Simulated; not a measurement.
# Au2Cu, PBE: a self-consistent calculation at fixed positions

Program: an electronic-structure code (development build), plane waves with its own PAW datasets. The cell is a crystal's, with a point defect. It was generated, and needn't be a real material.

## Input

Lengths are in Å, energies in eV and positions fractional. Keys for the starting density, mixing and convergence are left out.

```yaml
crystal:
  lattice:
    - [3.402005, 0.124495, 0.067711]
    - [0.124495, 3.242601, 0.030136]
    - [0.088749, 0.039499, 4.278109]
  atoms:
    - { symbol: Au, position: [0.059421, 0.978009, 0.993616] }
    - { symbol: Cu, position: [0.447971, 0.465435, 0.474919] }
    - { symbol: Au, position: [0.983734, 0.017147, 0.519583] }
kpoints:
  mp_grid: { grid: [5, 6, 4], shift: [0.5, 0.0, 0.5] }
magnetization:
  spin_polarized: false
scf:
  occupations: { method: fermi_dirac }
  lower_state_search: "off"
hamiltonian:
  pseudopotentials: { kind: paw }
  xc: pbe
basis:
  ecutwfc: 420
```

## Result

- Free energy: -32916.7638 eV per cell, -10972.2546 eV per atom (its zero depends on the PAW datasets)
- Energy extrapolated to zero smearing: -32916.7504 eV per cell
- Valence electrons: 57
- k-points at the start of the run: 60
- Spin: not polarised

Electrons near each atom are the smooth valence density's integral over a sphere (radii in Å: Au 1.40, Cu 1.40). The spheres may overlap, only waves up to 11 Å⁻¹ are summed, and the values aren't ionic charges.

| Atom | Electrons |
|---|---|
| Au 1 | 18.76 |
| Cu 2 | 19.23 |
| Au 3 | 19.22 |

Long-wave Fourier components of the smooth valence density, as its integral over the cell times exp(-iG·r), in electrons:

| h k l | d, Å | Re | Im |
|---|---|---|---|
| 0 0 1 | 4.275 | -16.1 | -0.18 |
| 1 0 0 | 3.393 | 10.3 | -8.32 |
| 0 1 0 | 3.236 | 10.0 | -2.88 |
| 1 0 1 | 2.710 | 11.7 | 3.22 |
| 1 0 -1 | 2.608 | 12.8 | -4.03 |
| 0 1 1 | 2.600 | 12.7 | 9.09 |
| 0 1 -1 | 2.560 | 13.4 | 1.65 |
| 1 1 0 | 2.434 | 29.6 | 4.52 |
| 1 -1 0 | 2.259 | 28.1 | -1.04 |
| 1 1 1 | 2.153 | -9.25 | -8.27 |
| 0 0 2 | 2.138 | 27.0 | 2.45 |
| 1 1 -1 | 2.079 | -11.1 | -7.38 |
| 1 -1 1 | 2.010 | -11.7 | -6.83 |
| 1 -1 -1 | 1.985 | -11.9 | -5.41 |

This state isn't known to be the ground state.
